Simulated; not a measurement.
# Se4Mn2Na2, r2SCAN with spin-orbit coupling: a self-consistent calculation at fixed positions

Program: an electronic-structure code (development build), plane waves with its own PAW datasets. The cell is a known structure type with other elements put in, at an estimated volume. It was generated, and needn't be a real material.

## Input

Lengths are in Å, energies in eV and positions fractional. Keys for the starting density, mixing and convergence are left out.

```yaml
crystal:
  lattice:
    - [1.699295, 2.94326, 0.0]
    - [-1.699295, 2.94326, 0.0]
    - [0.0, 0.0, 15.023798]
  atoms:
    - { symbol: Se, position: [0.3333, 0.3334, 0.141] }
    - { symbol: Se, position: [0.6666, 0.6667, 0.641] }
    - { symbol: Se, position: [0.3333, 0.3334, 0.359] }
    - { symbol: Se, position: [0.6667, 0.6667, 0.859] }
    - { symbol: Mn, position: [0.0, 0.0, 0.25], spin: 4.5, spin_axis: [0.0, 0.0, 1.0] }
    - { symbol: Mn, position: [0.0, 0.0, 0.75], spin: -4.5, spin_axis: [0.0, 0.0, 1.0] }
    - { symbol: Na, position: [0.0, 0.0, 0.0] }
    - { symbol: Na, position: [0.0, 0.0, 0.5] }
kpoints:
  mp_grid: { grid: [6, 6, 2], shift: [0.0, 0.0, 0.0] }
magnetization:
  noncollinear: true
  spin_orbit: true
scf:
  occupations: { method: fermi_dirac }
hamiltonian:
  pseudopotentials: { kind: paw_fr }
  xc: r2scan
basis:
  ecutwfc: 500
```

## Result

- Free energy: -32688.4099 eV per cell, -4086.0512 eV per atom (its zero depends on the PAW datasets)
- Energy extrapolated to zero smearing: -32688.3729 eV per cell
- Valence electrons: 112
- k-points at the start of the run: 42
- Spin: spinor wavefunctions
- Total spin moment of the cell: about (0.0, 0.0, 0.0) μB

Electrons near each atom are the smooth valence density's integral over a sphere (radii in Å: Se 1.40, Mn 1.40, Na 1.40). The spheres may overlap, only waves up to 11 Å⁻¹ are summed, and the values aren't ionic charges. The spin moments are the program's own, under a smooth weight round each atom that overlaps its neighbours', so an atom can show some of a neighbour's spin and they needn't add up to the total.

| Atom | Electrons | Spin moment (x, y, z), μB |
|---|---|---|
| Se 1 | 15.16 | 0.00, 0.00, -0.05 |
| Se 2 | 15.16 | 0.00, 0.00, 0.05 |
| Se 3 | 15.16 | 0.00, 0.00, -0.05 |
| Se 4 | 15.16 | 0.00, 0.00, 0.05 |
| Mn 5 | 14.31 | 0.00, 0.00, 3.70 |
| Mn 6 | 14.31 | 0.00, 0.00, -3.70 |
| Na 7 | 8.32 | 0.00, 0.00, 0.00 |
| Na 8 | 8.32 | 0.00, 0.00, 0.00 |

Long-wave Fourier components of the smooth valence density, as its integral over the cell times exp(-iG·r), in electrons:

| h k l | d, Å | Re | Im |
|---|---|---|---|
| 0 0 2 | 7.512 | -23.1 | 0.00 |
| 0 0 4 | 3.756 | -8.22 | 0.00 |
| 0 1 0 | 2.943 | 12.1 | 0.01 |
| 1 0 0 | 2.943 | 12.1 | 0.00 |
| 1 1 0 | 2.943 | 12.1 | 0.00 |
| 0 1 1 | 2.888 | -28.6 | 0.01 |
| 0 1 -1 | 2.888 | 28.6 | -0.01 |
| 1 0 1 | 2.888 | -28.6 | 0.00 |
| 1 0 -1 | 2.888 | 28.6 | 0.01 |
| 1 1 1 | 2.888 | 28.6 | 0.00 |
| 1 1 -1 | 2.888 | -28.6 | 0.01 |
| 0 1 2 | 2.740 | -2.65 | 0.00 |
| 0 1 -2 | 2.740 | -2.65 | 0.00 |
| 1 0 2 | 2.740 | -2.65 | 0.01 |

This state isn't known to be the ground state.
